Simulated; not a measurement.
# Ho4H8, PBE +U: a self-consistent calculation at fixed positions

Program: an electronic-structure code (development build), plane waves with its own PAW datasets. The cell is strained, with displaced atoms. It was generated, and needn't be a real material.

## Input

Lengths are in Å, energies in eV and positions fractional. Keys for the starting density, mixing and convergence are left out.

```yaml
crystal:
  lattice:
    - [-2.719665, 2.585278, 5.102881]
    - [2.483278, -2.656835, 5.020466]
    - [2.555434, 2.575019, -0.076986]
  atoms:
    - { symbol: Ho, position: [0.019705, 0.994049, 0.987998], spin: 4.0 }
    - { symbol: Ho, position: [0.988587, 0.502019, 0.503269], spin: 4.0 }
    - { symbol: Ho, position: [0.483968, 0.030142, 0.494145], spin: -4.0 }
    - { symbol: Ho, position: [0.509984, 0.499881, 0.023188], spin: 4.0 }
    - { symbol: H, position: [0.151308, 0.121558, 0.494039] }
    - { symbol: H, position: [0.112291, 0.635135, 0.996919] }
    - { symbol: H, position: [0.62977, 0.131013, 0.012648] }
    - { symbol: H, position: [0.613241, 0.614696, 0.476494] }
    - { symbol: H, position: [0.412188, 0.361058, 0.484821] }
    - { symbol: H, position: [0.386038, 0.865721, 0.01168] }
    - { symbol: H, position: [0.865766, 0.363673, 0.997232] }
    - { symbol: H, position: [0.871691, 0.890077, 0.462876] }
kpoints:
  mp_grid: { grid: [3, 3, 5], shift: [0.5, 0.0, 0.0] }
magnetization:
  spin_polarized: true
scf:
  occupations: { method: fermi_dirac, width: 0.0163 }
hamiltonian:
  pseudopotentials: { kind: paw }
  xc: pbe
  hubbard:
    sites: [{ species: Ho, l: f, u_eff: 4.51 }]
    projectors: all-electron-ortho-atomic
basis:
  ecutwfc: 420
```

## Result

- Free energy: -45409.1402 eV per cell, -3784.0950 eV per atom (its zero depends on the PAW datasets)
- Energy extrapolated to zero smearing: -45409.1383 eV per cell
- Valence electrons: 92
- k-points at the start of the run: 23
- Spin: collinear
- Total spin moment of the cell: about 8.3 μB

Electrons near each atom are the smooth valence density's integral over a sphere (radii in Å: Ho 1.40, H 0.66). The spheres may overlap, only waves up to 11 Å⁻¹ are summed, and the values aren't ionic charges. The spin moments are the program's own, from other spheres that don't overlap.

| Atom | Electrons | Spin moment, μB |
|---|---|---|
| Ho 1 | 18.84 | 3.92 |
| Ho 2 | 18.79 | 3.93 |
| Ho 3 | 18.90 | -3.85 |
| Ho 4 | 18.91 | 3.86 |
| H 5 | 0.72 | 0.00 |
| H 6 | 0.70 | 0.00 |
| H 7 | 0.70 | 0.00 |
| H 8 | 0.71 | 0.00 |
| H 9 | 0.73 | 0.00 |
| H 10 | 0.70 | 0.00 |
| H 11 | 0.70 | 0.00 |
| H 12 | 0.68 | 0.00 |

Long-wave Fourier components of the smooth valence density, as the integral over the cell of the density times exp(-iG·r), in electrons:

| h k l | d, Å | Re | Im |
|---|---|---|---|
| 1 0 0 | 6.030 | -0.43 | -1.47 |
| 0 1 0 | 5.900 | -0.21 | -2.70 |
| 1 1 0 | 5.057 | 0.37 | -2.04 |
| 1 -1 0 | 3.692 | 0.44 | -9.45 |
| 0 0 1 | 3.625 | -0.16 | -1.86 |
| 0 1 -1 | 3.133 | 0.32 | 0.92 |
| 1 0 -1 | 3.133 | -0.07 | -4.29 |
| 2 1 0 | 3.094 | -0.53 | -2.34 |
| 1 0 1 | 3.082 | 0.60 | 3.56 |
| 0 1 1 | 3.046 | 0.25 | 5.09 |
| 1 2 0 | 3.041 | 0.35 | 4.64 |
| 2 0 0 | 3.015 | 53.0 | -0.41 |
| 1 1 -1 | 3.008 | 53.1 | -1.60 |
| 0 2 0 | 2.950 | 51.6 | -4.23 |

This state isn't known to be the ground state. An open f shell has many self-consistent states, and a run often ends in a higher one.
